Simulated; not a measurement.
# In2Au2Li4, HSE06: a self-consistent calculation at fixed positions

Program: an electronic-structure code (development build), plane waves with its own PAW datasets. The cell is a crystal's, with a point defect. It was generated, and needn't be a real material.

## Input

Lengths are in Å, energies in eV and positions fractional. Keys for the starting density, mixing and convergence are left out.

```yaml
crystal:
  lattice:
    - [-3.466647, -0.132397, 3.24312]
    - [3.371556, -0.069557, 3.148029]
    - [0.06284, 6.74156, -0.201954]
  atoms:
    - { symbol: In, position: [0.983128, 0.966172, 0.988357] }
    - { symbol: Au, position: [0.499654, 0.484824, 0.517085] }
    - { symbol: Li, position: [0.036869, 0.526967, 0.246196] }
    - { symbol: Li, position: [0.483189, 0.990334, 0.750984] }
    - { symbol: Au, position: [0.019725, 0.467415, 0.76033] }
    - { symbol: In, position: [0.520673, 0.994713, 0.241075] }
    - { symbol: Li, position: [0.019092, 0.018523, 0.506928] }
    - { symbol: Li, position: [0.526453, 0.501307, 0.971288] }
kpoints:
  mp_grid: { grid: [2, 3, 2], shift: [0, 0, 0] }
magnetization:
  spin_polarized: false
scf:
  occupations: { method: fermi_dirac }
hamiltonian:
  pseudopotentials: { kind: paw }
  xc: hse06
basis:
  ecutwfc: 420
```

## Result

The hybrid ran on the mesh above. Its free energy and density were then corrected to a 4×4×3 mesh, by adding the change that a PBE run showed between the two meshes.

- Free energy: -38330.1878 eV per cell, -4791.2735 eV per atom (its zero depends on the PAW datasets)
- Valence electrons: 76
- k-points at the start of the run: 8
- Spin: not polarised

Electrons near each atom are the smooth valence density's integral over a sphere (radii in Å: In 1.40, Au 1.40, Li 1.40). The spheres may overlap, only waves up to 11 Å⁻¹ are summed, and the values aren't ionic charges.

| Atom | Electrons |
|---|---|
| In 1 | 11.55 |
| Au 2 | 17.80 |
| Li 3 | 2.62 |
| Li 4 | 2.68 |
| Au 5 | 17.86 |
| In 6 | 11.47 |
| Li 7 | 2.63 |
| Li 8 | 2.70 |

Long-wave Fourier components of the smooth valence density, as its integral over the cell times exp(-iG·r), in electrons:

| h k l | d, Å | Re | Im |
|---|---|---|---|
| 0 0 1 | 6.731 | -3.86 | 8.98 |
| 1 0 0 | 4.731 | -0.15 | -0.25 |
| 0 1 0 | 4.601 | -10.5 | -1.85 |
| 1 0 -1 | 3.979 | 17.1 | -16.5 |
| 0 1 -1 | 3.857 | 14.8 | 23.2 |
| 1 0 1 | 3.770 | 21.6 | 19.0 |
| 0 1 1 | 3.742 | 21.3 | -16.1 |
| 1 -1 0 | 3.418 | 0.70 | 3.21 |
| 0 0 2 | 3.365 | -0.34 | -0.32 |
| 1 1 0 | 3.190 | -0.27 | 3.13 |
| 1 -1 -1 | 3.069 | -3.30 | 1.79 |
| 1 -1 1 | 3.026 | -7.59 | -1.13 |
| 1 1 -1 | 2.954 | -8.08 | 3.40 |
| 1 0 -2 | 2.820 | -7.53 | -2.90 |

This state isn't known to be the ground state.
